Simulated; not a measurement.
# La3Mg3Tl3, a composed functional: a self-consistent calculation at fixed positions

Program: an electronic-structure code (development build), plane waves with its own PAW datasets. The cell is strained, with displaced atoms. It was generated, and needn't be a real material.

## Input

Lengths are in Å, energies in eV and positions fractional. Keys for the starting density, mixing and convergence are left out.

```yaml
crystal:
  lattice:
    - [7.758276, -0.015447, -0.007318]
    - [-3.892516, 6.797304, -0.168946]
    - [-0.004476, -0.121896, 4.819015]
  atoms:
    - { symbol: La, position: [0.455884, 0.992491, 0.001054] }
    - { symbol: La, position: [0.555014, 0.552009, 0.986016] }
    - { symbol: La, position: [0.954695, 0.441991, 0.058045] }
    - { symbol: Mg, position: [0.731369, 0.988609, 0.474298] }
    - { symbol: Mg, position: [0.253787, 0.26315, 0.541457] }
    - { symbol: Mg, position: [0.987576, 0.713449, 0.529588] }
    - { symbol: Tl, position: [0.043625, 0.00463, 0.985947] }
    - { symbol: Tl, position: [0.633502, 0.282351, 0.573024] }
    - { symbol: Tl, position: [0.310672, 0.659454, 0.504764] }
kpoints:
  mp_grid: { grid: [2, 2, 2], shift: [0, 0, 0] }
magnetization:
  spin_polarized: false
scf:
  occupations: { method: fermi_dirac, width: 0.0253 }
hamiltonian:
  pseudopotentials: { kind: paw }
  xc: { exchange: pbe, correlation: pbe, exx: { coeff: 0.421 } }
basis:
  ecutwfc: 420
```

## Result

The hybrid ran on the mesh above. Its free energy and density were then corrected to a 3×3×4 mesh, by adding the change that a PBE run showed between the two meshes.

- Free energy: -58878.6544 eV per cell, -6542.0727 eV per atom (its zero depends on the PAW datasets)
- Valence electrons: 102
- k-points at the start of the run: 8
- Spin: not polarised

Electrons near each atom are the smooth valence density's integral over a sphere (radii in Å: La 1.40, Mg 1.40, Tl 1.40). The spheres may overlap, only waves up to 11 Å⁻¹ are summed, and the values aren't ionic charges.

| Atom | Electrons |
|---|---|
| La 1 | 8.19 |
| La 2 | 8.11 |
| La 3 | 8.14 |
| Mg 4 | 8.90 |
| Mg 5 | 8.91 |
| Mg 6 | 8.97 |
| Tl 7 | 11.34 |
| Tl 8 | 11.62 |
| Tl 9 | 11.53 |

Long-wave Fourier components of the smooth valence density, as its integral over the cell times exp(-iG·r), in electrons:

| h k l | d, Å | Re | Im |
|---|---|---|---|
| 0 1 0 | 6.783 | 1.53 | -1.34 |
| 1 -1 0 | 6.746 | -3.54 | -3.48 |
| 1 0 0 | 6.723 | -1.31 | -1.57 |
| 0 0 1 | 4.814 | -13.3 | 6.09 |
| 0 1 -1 | 4.023 | 1.83 | 0.25 |
| 1 0 -1 | 3.965 | 3.66 | 4.00 |
| 1 -1 1 | 3.963 | 13.1 | -1.79 |
| 1 -2 0 | 3.914 | 11.6 | 8.29 |
| 1 1 0 | 3.900 | 7.63 | 10.9 |
| 2 -1 0 | 3.879 | 11.1 | -14.8 |
| 1 -1 -1 | 3.876 | 1.21 | -7.14 |
| 1 0 1 | 3.865 | 5.70 | -1.75 |
| 0 1 1 | 3.835 | 8.56 | -0.84 |
| 0 2 0 | 3.392 | 2.61 | -4.79 |

This state isn't known to be the ground state.
